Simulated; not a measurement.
# Tl2Sn2, r2SCAN with spin-orbit coupling: a self-consistent calculation at fixed positions

Program: an electronic-structure code (development build), plane waves with its own PAW datasets. The cell is strained, with displaced atoms. It was generated, and needn't be a real material.

## Input

Lengths are in Å, energies in eV and positions fractional. Keys for the starting density, mixing and convergence are left out.

```yaml
crystal:
  lattice:
    - [5.130852, -0.04301, 0.003857]
    - [-0.04301, 5.136548, 0.139219]
    - [0.003301, 0.119148, 4.445418]
  atoms:
    - { symbol: Tl, position: [0.560827, 0.576674, 0.956424] }
    - { symbol: Sn, position: [0.991027, 0.570535, 0.496248] }
    - { symbol: Sn, position: [0.581074, 0.992013, 0.503658] }
    - { symbol: Tl, position: [0.0687, 0.058608, 0.043481] }
kpoints:
  mp_grid: { grid: [4, 4, 4], shift: [0.5, 0.0, 0.5] }
magnetization:
  noncollinear: true
  spin_orbit: true
scf:
  occupations: { method: fermi_dirac }
hamiltonian:
  pseudopotentials: { kind: paw_fr }
  xc: r2scan
basis:
  ecutwfc: 500
```

## Result

- Free energy: -34907.3203 eV per cell, -8726.8301 eV per atom (its zero depends on the PAW datasets)
- Energy extrapolated to zero smearing: -34907.2879 eV per cell
- Valence electrons: 54
- k-points at the start of the run: 32
- Spin: spinor wavefunctions, with every site's spin moment under 0.01 μB

Electrons near each atom are the smooth valence density's integral over a sphere (radii in Å: Tl 1.40, Sn 1.40). The spheres may overlap, only waves up to 11 Å⁻¹ are summed, and the values aren't ionic charges.

| Atom | Electrons |
|---|---|
| Tl 1 | 11.33 |
| Sn 2 | 12.13 |
| Sn 3 | 12.15 |
| Tl 4 | 11.27 |

Long-wave Fourier components of the smooth valence density, as its integral over the cell times exp(-iG·r), in electrons:

| h k l | d, Å | Re | Im |
|---|---|---|---|
| 0 1 0 | 5.130 | 1.54 | 6.43 |
| 1 0 0 | 5.130 | 1.21 | 5.65 |
| 0 0 1 | 4.441 | -2.87 | -0.01 |
| 1 -1 0 | 3.659 | 0.29 | 0.79 |
| 1 1 0 | 3.598 | -5.97 | -4.46 |
| 0 1 1 | 3.451 | -2.19 | -7.04 |
| 1 0 1 | 3.361 | -2.99 | -9.39 |
| 1 0 -1 | 3.354 | 0.48 | -0.98 |
| 0 1 -1 | 3.272 | 1.10 | -0.13 |
| 1 -1 -1 | 2.876 | 26.6 | -0.18 |
| 1 1 1 | 2.851 | 22.7 | -15.7 |
| 1 -1 1 | 2.774 | 24.7 | -0.17 |
| 1 1 -1 | 2.743 | 21.6 | -14.9 |
| 0 2 0 | 2.565 | 18.9 | -13.2 |

This state isn't known to be the ground state.
